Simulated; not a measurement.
# Ga3SiYLi, PBE: a self-consistent calculation at fixed positions

Program: an electronic-structure code (development build), plane waves with its own PAW datasets. The cell is a crystal's, with a point defect. It was generated, and needn't be a real material.

## Input

Lengths are in Å, energies in eV and positions fractional. Keys for the starting density, mixing and convergence are left out.

```yaml
crystal:
  lattice:
    - [4.274508, -0.013714, 0.003934]
    - [-2.14913, 3.744147, 0.060129]
    - [0.006262, 0.114137, 6.959703]
  atoms:
    - { symbol: Ga, position: [0.691975, 0.337972, 0.223873] }
    - { symbol: Si, position: [0.676, 0.336799, 0.789257] }
    - { symbol: Ga, position: [0.304308, 0.620322, 0.299521] }
    - { symbol: Ga, position: [0.342019, 0.645302, 0.687757] }
    - { symbol: "Y", position: [0.99005, 0.982924, 0.996434] }
    - { symbol: Li, position: [0.00531, 0.000118, 0.505494] }
kpoints:
  mp_grid: { grid: [5, 5, 3], shift: [0.5, 0.5, 0.0] }
magnetization:
  spin_polarized: false
scf:
  occupations: { method: cold, width: 0.0106 }
  lower_state_search: "off"
hamiltonian:
  pseudopotentials: { kind: paw }
  xc: pbe
basis:
  ecutwfc: 420
```

## Result

- Free energy: -16040.1793 eV per cell, -2673.3632 eV per atom (its zero depends on the PAW datasets)
- Energy extrapolated to zero smearing: -16040.1793 eV per cell
- Valence electrons: 57
- k-points at the start of the run: 38
- Spin: not polarised

Electrons near each atom are the smooth valence density's integral over a sphere (radii in Å: Ga 1.40, Si 1.40, Y 1.40, Li 1.40). The spheres may overlap, only waves up to 11 Å⁻¹ are summed, and the values aren't ionic charges.

| Atom | Electrons |
|---|---|
| Ga 1 | 12.22 |
| Si 2 | 3.35 |
| Ga 3 | 12.19 |
| Ga 4 | 12.09 |
| Y 5 | 8.99 |
| Li 6 | 2.66 |

Long-wave Fourier components of the smooth valence density, as its integral over the cell times exp(-iG·r), in electrons:

| h k l | d, Å | Re | Im |
|---|---|---|---|
| 0 0 1 | 6.957 | 1.18 | -8.78 |
| 0 1 0 | 3.736 | -11.2 | 5.53 |
| 1 -1 0 | 3.720 | -5.89 | 8.93 |
| 1 0 0 | 3.700 | -4.70 | -6.62 |
| 0 0 2 | 3.478 | -17.4 | -3.47 |
| 0 1 1 | 3.337 | -0.38 | -0.24 |
| 1 -1 -1 | 3.301 | 11.4 | -13.9 |
| 1 0 1 | 3.291 | 12.5 | 9.21 |
| 1 -1 1 | 3.261 | -1.29 | -1.85 |
| 0 1 -1 | 3.247 | 14.7 | -11.5 |
| 1 0 -1 | 3.243 | -0.39 | 6.74 |
| 0 1 2 | 2.589 | 18.2 | -0.29 |
| 1 -1 -2 | 2.560 | 16.3 | -6.77 |
| 1 0 2 | 2.558 | 16.2 | 6.13 |

This state isn't known to be the ground state.
